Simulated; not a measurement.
# InKRb2F6, PBE: a self-consistent calculation at fixed positions

Program: an electronic-structure code (development build), plane waves with its own PAW datasets. The cell is disordered. It was generated, and needn't be a real material.

## Input

Lengths are in Å, energies in eV and positions fractional. Keys for the starting density, mixing and convergence are left out.

```yaml
crystal:
  lattice:
    - [6.237055, -0.570217, -3.044509]
    - [-0.075549, 6.506494, -0.949149]
    - [0.431292, -0.394355, 5.012019]
  atoms:
    - { symbol: In, position: [0.843286, 0.563479, 0.633038] }
    - { symbol: K, position: [0.865282, 0.254139, 0.052631] }
    - { symbol: Rb, position: [0.319594, 0.015941, 0.813667] }
    - { symbol: Rb, position: [0.358409, 0.580541, 0.208388] }
    - { symbol: F, position: [0.226822, 0.336407, 0.518257] }
    - { symbol: F, position: [0.633839, 0.930693, 0.589386] }
    - { symbol: F, position: [0.54312, 0.179276, 0.524994] }
    - { symbol: F, position: [0.78718, 0.868847, 0.10981] }
    - { symbol: F, position: [0.928888, 0.820611, 0.445226] }
    - { symbol: F, position: [0.955114, 0.673261, 0.12981] }
kpoints:
  mp_grid: { grid: [3, 3, 4], shift: [0.5, 0.5, 0.5] }
magnetization:
  spin_polarized: false
scf:
  occupations: { method: fermi_dirac }
  lower_state_search: "off"
hamiltonian:
  pseudopotentials: { kind: paw }
  xc: pbe
basis:
  ecutwfc: 420
```

## Result

- Free energy: -18516.1836 eV per cell, -1851.6184 eV per atom (its zero depends on the PAW datasets)
- Energy extrapolated to zero smearing: -18516.0689 eV per cell
- Valence electrons: 82
- k-points at the start of the run: 18
- Spin: not polarised

Electrons near each atom are the smooth valence density's integral over a sphere (radii in Å: In 1.40, K 1.40, Rb 1.40, F 0.96). The spheres may overlap, only waves up to 11 Å⁻¹ are summed, and the values aren't ionic charges.

| Atom | Electrons |
|---|---|
| In 1 | 11.28 |
| K 2 | 7.86 |
| Rb 3 | 7.46 |
| Rb 4 | 7.46 |
| F 5 | 6.63 |
| F 6 | 6.58 |
| F 7 | 6.57 |
| F 8 | 6.60 |
| F 9 | 6.65 |
| F 10 | 6.69 |

Long-wave Fourier components of the smooth valence density, as its integral over the cell times exp(-iG·r), in electrons:

| h k l | d, Å | Re | Im |
|---|---|---|---|
| 1 0 0 | 6.476 | 7.60 | 14.2 |
| 0 1 0 | 6.369 | 0.27 | 7.28 |
| 1 -1 0 | 4.830 | 0.07 | -6.86 |
| 1 0 -1 | 4.621 | 7.15 | 6.44 |
| 0 0 1 | 4.577 | -11.4 | -0.80 |
| 1 1 0 | 4.298 | -21.5 | 14.6 |
| 0 1 -1 | 4.248 | -6.11 | -2.56 |
| 1 1 -1 | 4.078 | 0.86 | 2.25 |
| 1 -1 -1 | 3.475 | -14.1 | 13.0 |
| 0 1 1 | 3.345 | 7.45 | 7.45 |
| 2 0 -1 | 3.268 | -8.91 | 17.6 |
| 2 0 0 | 3.238 | -5.68 | 20.3 |
| 1 0 1 | 3.222 | 6.97 | -5.67 |
| 1 -1 1 | 3.188 | 5.28 | -0.78 |

This state isn't known to be the ground state.
